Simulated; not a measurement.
# Te6V6Ag, PBE: a self-consistent calculation at fixed positions

Program: an electronic-structure code (development build), plane waves with its own PAW datasets. The cell is a known structure type with other elements put in, then strained and with its atoms displaced. It was generated, and needn't be a real material.

## Input

Lengths are in Å, energies in eV and positions fractional. Keys for the starting density, mixing and convergence are left out.

```yaml
crystal:
  lattice:
    - [0.05833, 4.500742, -0.08842]
    - [8.55697, -2.139372, -0.062442]
    - [4.418899, 0.210208, -8.187618]
  atoms:
    - { symbol: Te, position: [0.876506, 0.791577, 0.641627] }
    - { symbol: Te, position: [0.113466, 0.20717, 0.37535] }
    - { symbol: V, position: [0.669706, 0.409492, 0.700578] }
    - { symbol: V, position: [0.281853, 0.568293, 0.296697] }
    - { symbol: Ag, position: [0.039401, 0.98263, 0.02866] }
    - { symbol: V, position: [0.836917, 0.70943, 0.372805] }
    - { symbol: V, position: [0.116389, 0.301985, 0.648193] }
    - { symbol: Te, position: [0.804516, 0.667235, 0.089711] }
    - { symbol: Te, position: [0.12084, 0.390785, 0.896499] }
    - { symbol: Te, position: [0.489842, 0.100435, 0.742387] }
    - { symbol: Te, position: [0.497254, 0.91963, 0.248804] }
    - { symbol: V, position: [0.692404, 0.374803, 0.428064] }
    - { symbol: V, position: [0.280915, 0.659235, 0.553992] }
kpoints:
  mp_grid: { grid: [4, 3, 3], shift: [0.0, 0.5, 0.5] }
magnetization:
  spin_polarized: false
scf:
  occupations: { method: fermi_dirac }
  lower_state_search: "off"
hamiltonian:
  pseudopotentials: { kind: paw }
  xc: pbe
basis:
  ecutwfc: 420
```

## Result

- Free energy: -66945.9613 eV per cell, -5149.6893 eV per atom (its zero depends on the PAW datasets)
- Energy extrapolated to zero smearing: -66945.6894 eV per cell
- Valence electrons: 193
- k-points at the start of the run: 19
- Spin: not polarised

Electrons near each atom are the smooth valence density's integral over a sphere (radii in Å: Te 1.40, V 1.40, Ag 1.40). The spheres may overlap, only waves up to 11 Å⁻¹ are summed, and the values aren't ionic charges.

| Atom | Electrons |
|---|---|
| Te 1 | 14.09 |
| Te 2 | 14.09 |
| V 3 | 12.31 |
| V 4 | 12.15 |
| Ag 5 | 18.14 |
| V 6 | 12.27 |
| V 7 | 12.27 |
| Te 8 | 14.22 |
| Te 9 | 14.12 |
| Te 10 | 14.29 |
| Te 11 | 14.24 |
| V 12 | 12.18 |
| V 13 | 12.18 |

Long-wave Fourier components of the smooth valence density, as its integral over the cell times exp(-iG·r), in electrons:

| h k l | d, Å | Re | Im |
|---|---|---|---|
| 0 0 1 | 8.128 | -23.8 | -1.40 |
| 0 1 1 | 7.675 | 49.8 | -1.35 |
| 0 1 0 | 7.505 | -11.7 | 4.17 |
| 0 1 2 | 4.639 | 21.9 | -3.24 |
| 0 1 -1 | 4.526 | -5.69 | 8.17 |
| 1 0 0 | 4.313 | 21.6 | -0.72 |
| 1 -1 0 | 4.303 | 17.7 | -4.51 |
| 0 2 1 | 4.291 | 20.1 | -1.56 |
| 1 0 1 | 4.122 | 12.4 | -0.22 |
| 0 0 2 | 4.064 | -8.89 | -3.85 |
| 1 -1 -1 | 3.975 | 1.06 | 3.59 |
| 0 2 2 | 3.838 | -6.39 | 2.49 |
| 0 2 0 | 3.753 | -8.79 | 6.65 |
| 1 -1 1 | 3.651 | 18.8 | -8.07 |

This state isn't known to be the ground state.
